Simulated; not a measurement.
# Ga9Rb3, PBE: a self-consistent calculation at fixed positions

Program: an electronic-structure code (development build), plane waves with its own PAW datasets. The cell is a slab in vacuum. It was generated, and needn't be a real material.

## Input

Lengths are in Å, energies in eV and positions fractional. Keys for the starting density, mixing and convergence are left out.

```yaml
crystal:
  lattice:
    - [8.952403, 0.0, 0.0]
    - [2.379838, 6.077976, 0.0]
    - [0.0, 0.0, 14.191156]
  atoms:
    - { symbol: Ga, position: [0.338775, 0.355039, 0.209677] }
    - { symbol: Ga, position: [0.892234, 0.208292, 0.147457] }
    - { symbol: Ga, position: [0.453186, 0.266583, 0.340934] }
    - { symbol: Ga, position: [0.90208, 0.859627, 0.137576] }
    - { symbol: Ga, position: [0.619459, 0.206893, 0.076424] }
    - { symbol: Ga, position: [0.593442, 0.459201, 0.216005] }
    - { symbol: Ga, position: [0.804652, 0.063734, 0.320402] }
    - { symbol: Ga, position: [0.573698, 0.906692, 0.207092] }
    - { symbol: Rb, position: [0.298854, 0.842851, 0.049326] }
    - { symbol: Rb, position: [0.989992, 0.540389, 0.384402] }
    - { symbol: Rb, position: [0.207, 0.914226, 0.320417] }
    - { symbol: Ga, position: [0.074206, 0.448385, 0.129506] }
kpoints:
  mp_grid: { grid: [2, 3, 1], shift: [0.0, 0.0, 0.0] }
magnetization:
  spin_polarized: false
scf:
  occupations: { method: fermi_dirac }
  lower_state_search: "off"
hamiltonian:
  pseudopotentials: { kind: paw }
  xc: pbe
basis:
  ecutwfc: 420
```

## Result

- Free energy: -43847.0796 eV per cell, -3653.9233 eV per atom (its zero depends on the PAW datasets)
- Energy extrapolated to zero smearing: -43847.0337 eV per cell
- Valence electrons: 144
- k-points at the start of the run: 4
- Spin: not polarised

Electrons near each atom are the smooth valence density's integral over a sphere (radii in Å: Ga 1.40, Rb 1.40). The spheres may overlap, only waves up to 11 Å⁻¹ are summed, and the values aren't ionic charges.

| Atom | Electrons |
|---|---|
| Ga 1 | 12.32 |
| Ga 2 | 12.11 |
| Ga 3 | 12.12 |
| Ga 4 | 12.05 |
| Ga 5 | 11.85 |
| Ga 6 | 11.96 |
| Ga 7 | 11.78 |
| Ga 8 | 11.77 |
| Rb 9 | 7.46 |
| Rb 10 | 7.44 |
| Rb 11 | 7.47 |
| Ga 12 | 11.92 |

Long-wave Fourier components of the smooth valence density, as the integral over the cell of the density times exp(-iG·r), in electrons:

| h k l | d, Å | Re | Im |
|---|---|---|---|
| 0 0 1 | 14.191 | 31.1 | -111 |
| 1 0 0 | 8.336 | -6.27 | 13.1 |
| 1 0 1 | 7.188 | 13.0 | 13.4 |
| 1 0 -1 | 7.188 | -10.7 | -1.68 |
| 0 0 2 | 7.096 | -41.3 | -33.2 |
| 1 1 0 | 6.078 | 7.83 | 33.8 |
| 0 1 0 | 6.078 | 6.47 | -28.1 |
| 1 1 1 | 5.587 | 32.7 | -3.29 |
| 1 1 -1 | 5.587 | -20.8 | 5.81 |
| 0 1 1 | 5.587 | -20.8 | -7.19 |
| 0 1 -1 | 5.587 | 25.2 | 0.01 |
| 1 0 2 | 5.403 | 23.9 | -13.0 |
| 1 0 -2 | 5.403 | 2.79 | 0.45 |
| 0 0 3 | 4.730 | -13.6 | -11.0 |

This state isn't known to be the ground state.
